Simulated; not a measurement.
# O4H2Be2, PBE: a self-consistent calculation at fixed positions

Program: an electronic-structure code (development build), plane waves with its own PAW datasets. The cell is a known structure type with other elements put in, at an estimated volume. It was generated, and needn't be a real material.

## Input

Lengths are in Å, energies in eV and positions fractional. Keys for the starting density, mixing and convergence are left out.

```yaml
crystal:
  lattice:
    - [4.647872, 0.0, 0.0]
    - [0.0, 4.131866, 0.0]
    - [0.0, 0.0, 2.826112]
  atoms:
    - { symbol: O, position: [0.616, 0.991, 0.0] }
    - { symbol: O, position: [0.116, 0.009, 0.5] }
    - { symbol: H, position: [0.492, 0.178, 0.0] }
    - { symbol: H, position: [0.992, 0.822, 0.5] }
    - { symbol: Be, position: [0.0, 0.25, 0.0] }
    - { symbol: Be, position: [0.5, 0.75, 0.5] }
    - { symbol: O, position: [0.306, 0.486, 0.0] }
    - { symbol: O, position: [0.806, 0.514, 0.5] }
kpoints:
  mp_grid: { grid: [4, 4, 6], shift: [0.0, 0.0, 0.0] }
magnetization:
  spin_polarized: false
scf:
  occupations: { method: fermi_dirac }
  lower_state_search: "off"
hamiltonian:
  pseudopotentials: { kind: paw }
  xc: pbe
basis:
  ecutwfc: 420
```

## Result

- Free energy: -2485.9392 eV per cell, -310.7424 eV per atom (its zero depends on the PAW datasets)
- Energy extrapolated to zero smearing: -2485.8295 eV per cell
- Valence electrons: 30
- k-points at the start of the run: 36
- Spin: not polarised

Electrons near each atom are the smooth valence density's integral over a sphere (radii in Å: O 0.95, H 0.66, Be 1.31). The spheres may overlap, only waves up to 11 Å⁻¹ are summed, and the values aren't ionic charges.

| Atom | Electrons |
|---|---|
| O 1 | 5.86 |
| O 2 | 5.86 |
| H 3 | 1.10 |
| H 4 | 1.10 |
| Be 5 | 2.83 |
| Be 6 | 2.83 |
| O 7 | 5.53 |
| O 8 | 5.53 |

Long-wave Fourier components of the smooth valence density, as its integral over the cell times exp(-iG·r), in electrons:

| h k l | d, Å | Re | Im |
|---|---|---|---|
| 0 1 0 | 4.132 | 0.72 | 0.00 |
| 1 1 0 | 3.088 | -1.16 | -0.19 |
| 1 -1 0 | 3.088 | 1.16 | 0.19 |
| 1 0 1 | 2.415 | -8.61 | -2.03 |
| 1 0 -1 | 2.415 | -8.61 | -2.03 |
| 0 1 1 | 2.333 | 0.00 | -1.30 |
| 0 1 -1 | 2.333 | 0.00 | -1.30 |
| 2 0 0 | 2.324 | -3.43 | -2.67 |
| 1 1 1 | 2.085 | -2.95 | 10.1 |
| 1 1 -1 | 2.085 | -2.95 | 10.1 |
| 1 -1 1 | 2.085 | -2.95 | 10.1 |
| 1 -1 -1 | 2.085 | -2.95 | 10.1 |
| 0 2 0 | 2.066 | 11.9 | 0.00 |
| 2 1 0 | 2.026 | 5.61 | -10.0 |

This state isn't known to be the ground state.
